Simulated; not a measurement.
# CuCNa2Te2, a composed functional: a self-consistent calculation at fixed positions

Program: an electronic-structure code (development build), plane waves with its own PAW datasets. The cell is a crystal's, with a point defect. It was generated, and needn't be a real material.

## Input

Lengths are in Å, energies in eV and positions fractional. Keys for the starting density, mixing and convergence are left out.

```yaml
crystal:
  lattice:
    - [4.295836, 0.073764, -0.049593]
    - [0.073764, 4.241153, 0.02994]
    - [-0.080504, 0.048602, 6.75584]
  atoms:
    - { symbol: Cu, position: [0.743629, 0.245283, 0.503145] }
    - { symbol: C, position: [0.250707, 0.72744, 0.500315] }
    - { symbol: Na, position: [0.259104, 0.259922, 0.16758] }
    - { symbol: Na, position: [0.752662, 0.749867, 0.836763] }
    - { symbol: Te, position: [0.256575, 0.252221, 0.728395] }
    - { symbol: Te, position: [0.757483, 0.747197, 0.278524] }
kpoints:
  mp_grid: { grid: [3, 3, 2], shift: [0, 0, 0] }
magnetization:
  spin_polarized: false
scf:
  occupations: { method: cold, width: 0.0105 }
hamiltonian:
  pseudopotentials: { kind: paw }
  xc: { preset: r2scan0, exx: 0.164 }
total_charge: -1
basis:
  ecutwfc: 500
```

## Result

The hybrid ran on the mesh above. Its free energy and density were then corrected to a 4×4×3 mesh, by adding the change that an r2SCAN run showed between the two meshes.

- Free energy: -23835.5033 eV per cell, -3972.5839 eV per atom (its zero depends on the PAW datasets)
- Valence electrons: 74
- k-points at the start of the run: 10
- Spin: not polarised

Electrons near each atom are the smooth valence density's integral over a sphere (radii in Å: Cu 1.40, C 1.06, Na 1.40, Te 1.40). The spheres may overlap, only waves up to 11 Å⁻¹ are summed, and the values aren't ionic charges.

| Atom | Electrons |
|---|---|
| Cu 1 | 18.64 |
| C 2 | 3.30 |
| Na 3 | 8.39 |
| Na 4 | 8.39 |
| Te 5 | 14.31 |
| Te 6 | 14.31 |

Long-wave Fourier components of the smooth valence density, as its integral over the cell times exp(-iG·r), in electrons:

| h k l | d, Å | Re | Im |
|---|---|---|---|
| 0 0 1 | 6.754 | -17.6 | 0.34 |
| 1 0 0 | 4.293 | -0.91 | 13.3 |
| 0 1 0 | 4.239 | -0.82 | -13.4 |
| 1 0 -1 | 3.663 | -8.58 | -12.9 |
| 0 1 1 | 3.615 | 9.29 | 13.2 |
| 1 0 1 | 3.585 | 9.32 | -13.8 |
| 0 1 -1 | 3.567 | -9.68 | 12.3 |
| 0 0 2 | 3.377 | -8.54 | 0.46 |
| 1 1 0 | 3.070 | -15.4 | 3.11 |
| 1 -1 0 | 2.965 | 14.9 | -0.74 |
| 1 1 -1 | 2.802 | -20.4 | -1.23 |
| 1 1 1 | 2.788 | -19.6 | -0.65 |
| 1 -1 -1 | 2.742 | 20.0 | 0.24 |
| 1 -1 1 | 2.689 | 19.5 | -0.37 |

This state isn't known to be the ground state.
